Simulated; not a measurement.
# P6Ti8, PBE: a self-consistent calculation at fixed positions

Program: an electronic-structure code (development build), plane waves with its own PAW datasets. The cell matches entry 1539452 of the Crystallography Open Database, at 1.014 times its volume per atom.

## Input

Lengths are in Å, energies in eV and positions fractional. Keys for the starting density, mixing and convergence are left out.

```yaml
crystal:
  lattice:
    - [-3.732522, 3.732522, 3.732522]
    - [3.732522, -3.732522, 3.732522]
    - [3.732522, 3.732522, -3.732522]
  atoms:
    - { symbol: P, position: [0.25, 0.625, 0.375] }
    - { symbol: P, position: [0.375, 0.25, 0.625] }
    - { symbol: P, position: [0.75, 0.875, 0.125] }
    - { symbol: P, position: [0.125, 0.75, 0.875] }
    - { symbol: P, position: [0.625, 0.375, 0.25] }
    - { symbol: P, position: [0.875, 0.125, 0.75] }
    - { symbol: Ti, position: [0.148, 0.148, 0.148] }
    - { symbol: Ti, position: [0.852, 0.5, 0.0] }
    - { symbol: Ti, position: [0.5, 0.0, 0.352] }
    - { symbol: Ti, position: [0.0, 0.852, 0.5] }
    - { symbol: Ti, position: [0.352, 0.5, 0.0] }
    - { symbol: Ti, position: [0.648, 0.648, 0.648] }
    - { symbol: Ti, position: [0.0, 0.352, 0.5] }
    - { symbol: Ti, position: [0.5, 0.0, 0.852] }
kpoints:
  mp_grid: { grid: [4, 4, 4], shift: [0.5, 0.5, 0.5] }
magnetization:
  spin_polarized: false
scf:
  occupations: { method: fermi_dirac }
  lower_state_search: "off"
hamiltonian:
  pseudopotentials: { kind: paw }
  xc: pbe
basis:
  ecutwfc: 420
```

## Result

- Free energy: -24547.9465 eV per cell, -1753.4247 eV per atom (its zero depends on the PAW datasets)
- Energy extrapolated to zero smearing: -24547.7851 eV per cell
- Valence electrons: 126
- k-points at the start of the run: 6
- Spin: not polarised

Electrons near each atom are the smooth valence density's integral over a sphere (radii in Å: P 1.39, Ti 1.40). The spheres may overlap, only waves up to 11 Å⁻¹ are summed, and the values aren't ionic charges.

| Atom | Electrons |
|---|---|
| P 1 | 4.88 |
| P 2 | 4.88 |
| P 3 | 4.88 |
| P 4 | 4.88 |
| P 5 | 4.88 |
| P 6 | 4.88 |
| Ti 7 | 11.10 |
| Ti 8 | 11.10 |
| Ti 9 | 11.10 |
| Ti 10 | 11.10 |
| Ti 11 | 11.10 |
| Ti 12 | 11.10 |
| Ti 13 | 11.10 |
| Ti 14 | 11.10 |

Long-wave Fourier components of the smooth valence density, as its integral over the cell times exp(-iG·r), in electrons:

| h k l | d, Å | Re | Im |
|---|---|---|---|
| 0 1 1 | 3.048 | -15.3 | -8.97 |
| 0 1 -2 | 3.048 | -15.3 | -8.97 |
| 0 2 -1 | 3.048 | 15.3 | -8.97 |
| 1 0 1 | 3.048 | -15.3 | -8.97 |
| 1 0 -2 | 3.048 | 15.3 | 8.97 |
| 1 1 0 | 3.048 | -15.3 | -8.97 |
| 1 1 -2 | 3.048 | 15.3 | 8.97 |
| 1 -2 0 | 3.048 | -15.3 | -8.97 |
| 1 -2 1 | 3.048 | 15.3 | 8.97 |
| 2 0 -1 | 3.048 | -15.3 | 8.97 |
| 2 -1 0 | 3.048 | 15.3 | -8.97 |
| 2 -1 -1 | 3.048 | 15.3 | -8.97 |
| 0 0 2 | 2.639 | 16.0 | 0.00 |
| 0 2 0 | 2.639 | 16.0 | 0.00 |

This state isn't known to be the ground state.
